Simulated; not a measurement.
# Rh2Br6, PBE: a self-consistent calculation at fixed positions

Program: an electronic-structure code (development build), plane waves with its own PAW datasets. The cell is a known structure type with other elements put in, then strained and with its atoms displaced. It was generated, and needn't be a real material.

## Input

Lengths are in Å, energies in eV and positions fractional. Keys for the starting density, mixing and convergence are left out.

```yaml
crystal:
  lattice:
    - [6.43868, -0.021437, -0.031913]
    - [-3.237905, 5.685638, 0.004873]
    - [-0.028821, -0.011558, 6.079117]
  atoms:
    - { symbol: Rh, position: [0.994273, 0.994248, 0.001747] }
    - { symbol: Rh, position: [0.992106, 0.004086, 0.511071] }
    - { symbol: Br, position: [0.307131, 0.309537, 0.242288] }
    - { symbol: Br, position: [0.00216, 0.314166, 0.751723] }
    - { symbol: Br, position: [0.690458, 0.006237, 0.252515] }
    - { symbol: Br, position: [0.6799, 0.688016, 0.76202] }
    - { symbol: Br, position: [0.996162, 0.68717, 0.252082] }
    - { symbol: Br, position: [0.315094, 0.99367, 0.743661] }
kpoints:
  mp_grid: { grid: [3, 3, 3], shift: [0.0, 0.0, 0.5] }
magnetization:
  spin_polarized: false
scf:
  occupations: { method: fermi_dirac }
  lower_state_search: "off"
hamiltonian:
  pseudopotentials: { kind: paw }
  xc: pbe
basis:
  ecutwfc: 420
```

## Result

- Free energy: -29507.7977 eV per cell, -3688.4747 eV per atom (its zero depends on the PAW datasets)
- Energy extrapolated to zero smearing: -29507.7839 eV per cell
- Valence electrons: 76
- k-points at the start of the run: 14
- Spin: not polarised

Electrons near each atom are the smooth valence density's integral over a sphere (radii in Å: Rh 1.40, Br 1.40). The spheres may overlap, only waves up to 11 Å⁻¹ are summed, and the values aren't ionic charges.

| Atom | Electrons |
|---|---|
| Rh 1 | 16.20 |
| Rh 2 | 16.17 |
| Br 3 | 6.04 |
| Br 4 | 6.05 |
| Br 5 | 6.06 |
| Br 6 | 6.06 |
| Br 7 | 6.02 |
| Br 8 | 6.03 |

Long-wave Fourier components of the smooth valence density, as the integral over the cell of the density times exp(-iG·r), in electrons:

| h k l | d, Å | Re | Im |
|---|---|---|---|
| 0 0 1 | 6.079 | 0.41 | 0.86 |
| 0 1 0 | 5.675 | 31.9 | 0.14 |
| 1 -1 0 | 5.616 | 31.4 | 1.47 |
| 1 0 0 | 5.584 | 31.6 | 1.19 |
| 0 1 -1 | 4.156 | -0.06 | 0.12 |
| 0 1 1 | 4.140 | -0.76 | 1.50 |
| 1 -1 -1 | 4.139 | 1.10 | -1.30 |
| 1 0 -1 | 4.134 | -0.25 | -0.28 |
| 1 -1 1 | 4.112 | 0.31 | -0.24 |
| 1 0 1 | 4.091 | 0.08 | 0.31 |
| 1 -2 0 | 3.271 | 12.9 | 0.67 |
| 1 1 0 | 3.252 | 13.3 | 0.88 |
| 2 -1 0 | 3.219 | 13.3 | 1.77 |
| 0 0 2 | 3.039 | 3.92 | -1.59 |

This state isn't known to be the ground state.
